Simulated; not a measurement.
# Mn2S4Sm4, PBE: a self-consistent calculation at fixed positions

Program: an electronic-structure code (development build), plane waves with its own PAW datasets. The cell is a known structure type with other elements put in, then strained and with its atoms displaced. It was generated, and needn't be a real material.

## Input

Lengths are in Å, energies in eV and positions fractional. Keys for the starting density, mixing and convergence are left out.

```yaml
crystal:
  lattice:
    - [-0.013874, 0.004289, 5.886948]
    - [6.585177, -0.001364, -0.015565]
    - [3.298282, 5.984922, -2.946871]
  atoms:
    - { symbol: Mn, position: [0.246243, 0.007642, 0.99858] }
    - { symbol: Mn, position: [0.794244, 0.026849, 0.023117] }
    - { symbol: S, position: [0.906235, 0.259438, 0.817393] }
    - { symbol: S, position: [0.093718, 0.695359, 0.207424] }
    - { symbol: S, position: [0.613907, 0.123721, 0.19731] }
    - { symbol: S, position: [0.3655, 0.893318, 0.791274] }
    - { symbol: Sm, position: [0.140013, 0.17918, 0.309396] }
    - { symbol: Sm, position: [0.871796, 0.792645, 0.709691] }
    - { symbol: Sm, position: [0.361102, 0.470125, 0.722403] }
    - { symbol: Sm, position: [0.629342, 0.49762, 0.316154] }
kpoints:
  mp_grid: { grid: [4, 3, 3], shift: [0.5, 0.0, 0.5] }
magnetization:
  spin_polarized: false
scf:
  occupations: { method: fermi_dirac }
  lower_state_search: "off"
hamiltonian:
  pseudopotentials: { kind: paw }
  xc: pbe
basis:
  ecutwfc: 420
```

## Result

- Free energy: -44374.9081 eV per cell, -4437.4908 eV per atom (its zero depends on the PAW datasets)
- Energy extrapolated to zero smearing: -44373.3097 eV per cell
- Valence electrons: 118
- k-points at the start of the run: 18
- Spin: not polarised

Electrons near each atom are the smooth valence density's integral over a sphere (radii in Å: Mn 1.40, S 1.32, Sm 1.40). The spheres may overlap, only waves up to 11 Å⁻¹ are summed, and the values aren't ionic charges.

| Atom | Electrons |
|---|---|
| Mn 1 | 14.91 |
| Mn 2 | 15.21 |
| S 3 | 5.86 |
| S 4 | 5.40 |
| S 5 | 5.46 |
| S 6 | 5.36 |
| Sm 7 | 13.74 |
| Sm 8 | 13.69 |
| Sm 9 | 13.71 |
| Sm 10 | 13.69 |

Long-wave Fourier components of the smooth valence density, as its integral over the cell times exp(-iG·r), in electrons:

| h k l | d, Å | Re | Im |
|---|---|---|---|
| 0 0 1 | 5.988 | 17.4 | -0.56 |
| 0 1 0 | 5.771 | 15.2 | -5.44 |
| 0 1 1 | 5.769 | 14.0 | -5.06 |
| 1 0 0 | 5.286 | 5.10 | -2.14 |
| 1 0 -1 | 5.280 | 0.94 | -1.42 |
| 1 -1 -1 | 4.399 | -3.38 | 1.08 |
| 1 1 0 | 4.379 | 10.7 | 0.48 |
| 1 -1 0 | 3.547 | 23.8 | -3.57 |
| 1 -1 -2 | 3.543 | -19.7 | -3.13 |
| 1 1 1 | 3.536 | -13.6 | -1.33 |
| 1 1 -1 | 3.533 | 22.8 | 3.77 |
| 0 1 -1 | 3.414 | 40.7 | 0.27 |
| 0 1 2 | 3.413 | 40.0 | -7.82 |
| 1 0 1 | 3.306 | 6.24 | -0.51 |

This state isn't known to be the ground state.
